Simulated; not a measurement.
# Zn2Si2Eu2, PBE: a self-consistent calculation at fixed positions

Program: an electronic-structure code (development build), plane waves with its own PAW datasets. The cell matches entry 1527808 of the Crystallography Open Database, at 1.034 times its volume per atom.

## Input

Lengths are in Å, energies in eV and positions fractional. Keys for the starting density, mixing and convergence are left out.

```yaml
crystal:
  lattice:
    - [2.174815, 3.766888, 0.0]
    - [-2.174815, 3.766888, 0.0]
    - [0.0, 0.0, 8.711392]
  atoms:
    - { symbol: Zn, position: [0.3333, 0.3334, 0.25] }
    - { symbol: Zn, position: [0.6666, 0.6667, 0.75] }
    - { symbol: Si, position: [0.3333, 0.3334, 0.75] }
    - { symbol: Si, position: [0.6666, 0.6667, 0.25] }
    - { symbol: Eu, position: [0.0, 0.0, 0.0] }
    - { symbol: Eu, position: [0.0, 0.0, 0.5] }
kpoints:
  mp_grid: { grid: [5, 5, 2], shift: [0.0, 0.0, 0.5] }
magnetization:
  spin_polarized: false
scf:
  occupations: { method: fermi_dirac }
  lower_state_search: "off"
hamiltonian:
  pseudopotentials: { kind: paw }
  xc: pbe
basis:
  ecutwfc: 420
```

## Result

- Free energy: -25432.3197 eV per cell, -4238.7200 eV per atom (its zero depends on the PAW datasets)
- Energy extrapolated to zero smearing: -25431.3966 eV per cell
- Valence electrons: 66
- k-points at the start of the run: 9
- Spin: not polarised

Electrons near each atom are the smooth valence density's integral over a sphere (radii in Å: Zn 1.40, Si 1.40, Eu 1.40). The spheres may overlap, only waves up to 11 Å⁻¹ are summed, and the values aren't ionic charges.

| Atom | Electrons |
|---|---|
| Zn 1 | 11.35 |
| Zn 2 | 11.35 |
| Si 3 | 3.23 |
| Si 4 | 3.23 |
| Eu 5 | 14.63 |
| Eu 6 | 14.63 |

Long-wave Fourier components of the smooth valence density, as its integral over the cell times exp(-iG·r), in electrons:

| h k l | d, Å | Re | Im |
|---|---|---|---|
| 0 0 2 | 4.356 | 0.59 | 0.00 |
| 0 1 0 | 3.767 | 11.6 | 0.00 |
| 1 0 0 | 3.767 | 11.6 | 0.00 |
| 1 1 0 | 3.767 | 11.6 | 0.00 |
| 0 1 1 | 3.458 | -13.0 | 0.00 |
| 0 1 -1 | 3.458 | 13.0 | 0.00 |
| 1 0 1 | 3.458 | -13.0 | 0.00 |
| 1 0 -1 | 3.458 | 13.0 | 0.00 |
| 1 1 1 | 3.458 | 13.0 | 0.00 |
| 1 1 -1 | 3.458 | -13.0 | 0.00 |
| 0 1 2 | 2.849 | 27.4 | 0.00 |
| 0 1 -2 | 2.849 | 27.4 | 0.00 |
| 1 0 2 | 2.849 | 27.4 | 0.00 |
| 1 0 -2 | 2.849 | 27.4 | 0.00 |

This state isn't known to be the ground state.
